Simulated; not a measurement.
# Pd12B4, r2SCAN: a self-consistent calculation at fixed positions

Program: an electronic-structure code (development build), plane waves with its own PAW datasets. The cell matches entry 1511295 of the Crystallography Open Database, at 0.990 times its volume per atom.

## Input

Lengths are in Å, energies in eV and positions fractional. Keys for the starting density, mixing and convergence are left out.

```yaml
crystal:
  lattice:
    - [5.44171015, 0.0, 0.0]
    - [0.0, 7.53400096, 0.0]
    - [0.0, 0.0, 4.82530457]
  atoms:
    - { symbol: Pd, position: [0.0384, 0.25, 0.8456] }
    - { symbol: Pd, position: [0.4616, 0.75, 0.3456] }
    - { symbol: Pd, position: [0.5384, 0.25, 0.6544] }
    - { symbol: Pd, position: [0.9616, 0.75, 0.1544] }
    - { symbol: B, position: [0.884, 0.25, 0.433] }
    - { symbol: B, position: [0.616, 0.75, 0.933] }
    - { symbol: B, position: [0.384, 0.25, 0.067] }
    - { symbol: B, position: [0.116, 0.75, 0.567] }
    - { symbol: Pd, position: [0.18, 0.0695, 0.3284] }
    - { symbol: Pd, position: [0.32, 0.9305, 0.8284] }
    - { symbol: Pd, position: [0.68, 0.4305, 0.1716] }
    - { symbol: Pd, position: [0.82, 0.5695, 0.6716] }
    - { symbol: Pd, position: [0.82, 0.9305, 0.6716] }
    - { symbol: Pd, position: [0.68, 0.0695, 0.1716] }
    - { symbol: Pd, position: [0.32, 0.5695, 0.8284] }
    - { symbol: Pd, position: [0.18, 0.4305, 0.3284] }
kpoints:
  mp_grid: { grid: [4, 3, 4], shift: [0.5, 0.5, 0.0] }
magnetization:
  spin_polarized: false
scf:
  occupations: { method: fermi_dirac }
  lower_state_search: "off"
hamiltonian:
  pseudopotentials: { kind: paw }
  xc: r2scan
basis:
  ecutwfc: 500
```

## Result

- Free energy: -84459.4631 eV per cell, -5278.7164 eV per atom (its zero depends on the PAW datasets)
- Energy extrapolated to zero smearing: -84459.3669 eV per cell
- Valence electrons: 228
- k-points at the start of the run: 12
- Spin: not polarised

Electrons near each atom are the smooth valence density's integral over a sphere (radii in Å: Pd 1.40, B 1.15). The spheres may overlap, only waves up to 11 Å⁻¹ are summed, and the values aren't ionic charges.

| Atom | Electrons |
|---|---|
| Pd 1 | 17.55 |
| Pd 2 | 17.55 |
| Pd 3 | 17.55 |
| Pd 4 | 17.55 |
| B 5 | 3.04 |
| B 6 | 3.04 |
| B 7 | 3.04 |
| B 8 | 3.04 |
| Pd 9 | 17.59 |
| Pd 10 | 17.59 |
| Pd 11 | 17.59 |
| Pd 12 | 17.59 |
| Pd 13 | 17.59 |
| Pd 14 | 17.59 |
| Pd 15 | 17.59 |
| Pd 16 | 17.59 |

Long-wave Fourier components of the smooth valence density, as its integral over the cell times exp(-iG·r), in electrons:

| h k l | d, Å | Re | Im |
|---|---|---|---|
| 0 1 1 | 4.063 | 1.36 | 0.00 |
| 0 1 -1 | 4.063 | -1.36 | 0.00 |
| 0 2 0 | 3.767 | 8.17 | 0.00 |
| 1 0 1 | 3.610 | 3.17 | 0.00 |
| 1 0 -1 | 3.610 | 3.17 | 0.00 |
| 1 1 1 | 3.256 | 7.68 | 0.00 |
| 1 1 -1 | 3.256 | 7.68 | 0.00 |
| 1 -1 1 | 3.256 | -7.68 | 0.00 |
| 1 -1 -1 | 3.256 | -7.68 | 0.00 |
| 2 0 0 | 2.721 | -16.1 | 0.00 |
| 1 2 1 | 2.607 | -30.3 | 0.00 |
| 1 2 -1 | 2.607 | -30.3 | 0.00 |
| 1 -2 1 | 2.607 | -30.3 | 0.00 |
| 1 -2 -1 | 2.607 | -30.3 | 0.00 |

This state isn't known to be the ground state.
